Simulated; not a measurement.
# CuBr, revPBE with spin-orbit coupling: a self-consistent calculation at fixed positions

Program: an electronic-structure code (development build), plane waves with its own PAW datasets. The cell matches entry 1010076 of the Crystallography Open Database, at 1.031 times its volume per atom.

## Input

Lengths are in Å, energies in eV and positions fractional. Keys for the starting density, mixing and convergence are left out.

```yaml
crystal:
  lattice:
    - [0.0, 2.939358, 2.939358]
    - [2.939358, 0.0, 2.939358]
    - [2.939358, 2.939358, 0.0]
  atoms:
    - { symbol: Cu, position: [0.0, 0.0, 0.0] }
    - { symbol: Br, position: [0.25, 0.25, 0.25] }
kpoints:
  mp_grid: { grid: [5, 5, 5], shift: [0.0, 0.0, 0.0] }
magnetization:
  noncollinear: true
  spin_orbit: true
scf:
  occupations: { method: fermi_dirac }
hamiltonian:
  pseudopotentials: { kind: paw_fr }
  xc: revpbe
basis:
  ecutwfc: 420
```

## Result

- Free energy: -9417.7415 eV per cell, -4708.8708 eV per atom (its zero depends on the PAW datasets)
- Energy extrapolated to zero smearing: -9417.7397 eV per cell
- Valence electrons: 26
- k-points at the start of the run: 10
- Spin: spinor wavefunctions, with every site's spin moment under 0.01 μB

Electrons near each atom are the smooth valence density's integral over a sphere (radii in Å: Cu 1.40, Br 1.40). The spheres may overlap, only waves up to 11 Å⁻¹ are summed, and the values aren't ionic charges.

| Atom | Electrons |
|---|---|
| Cu 1 | 18.28 |
| Br 2 | 6.23 |

Long-wave Fourier components of the smooth valence density, as its integral over the cell times exp(-iG·r), in electrons:

| h k l | d, Å | Re | Im |
|---|---|---|---|
| 0 0 1 | 3.394 | 15.3 | -3.47 |
| 0 1 0 | 3.394 | 15.3 | -3.47 |
| 1 0 0 | 3.394 | 15.3 | -3.47 |
| 1 1 1 | 3.394 | 15.3 | 3.47 |
| 0 1 1 | 2.939 | 11.7 | 0.00 |
| 1 0 1 | 2.939 | 11.7 | 0.00 |
| 1 1 0 | 2.939 | 11.7 | 0.00 |
| 1 2 1 | 2.078 | 12.8 | 0.00 |
| 2 1 1 | 2.078 | 12.8 | 0.00 |
| 0 1 -1 | 2.078 | 12.8 | 0.00 |
| 1 0 -1 | 2.078 | 12.8 | 0.00 |
| 1 1 2 | 2.078 | 12.8 | 0.00 |
| 1 -1 0 | 2.078 | 12.8 | 0.00 |
| 0 1 2 | 1.772 | 10.4 | 0.28 |

This state isn't known to be the ground state.
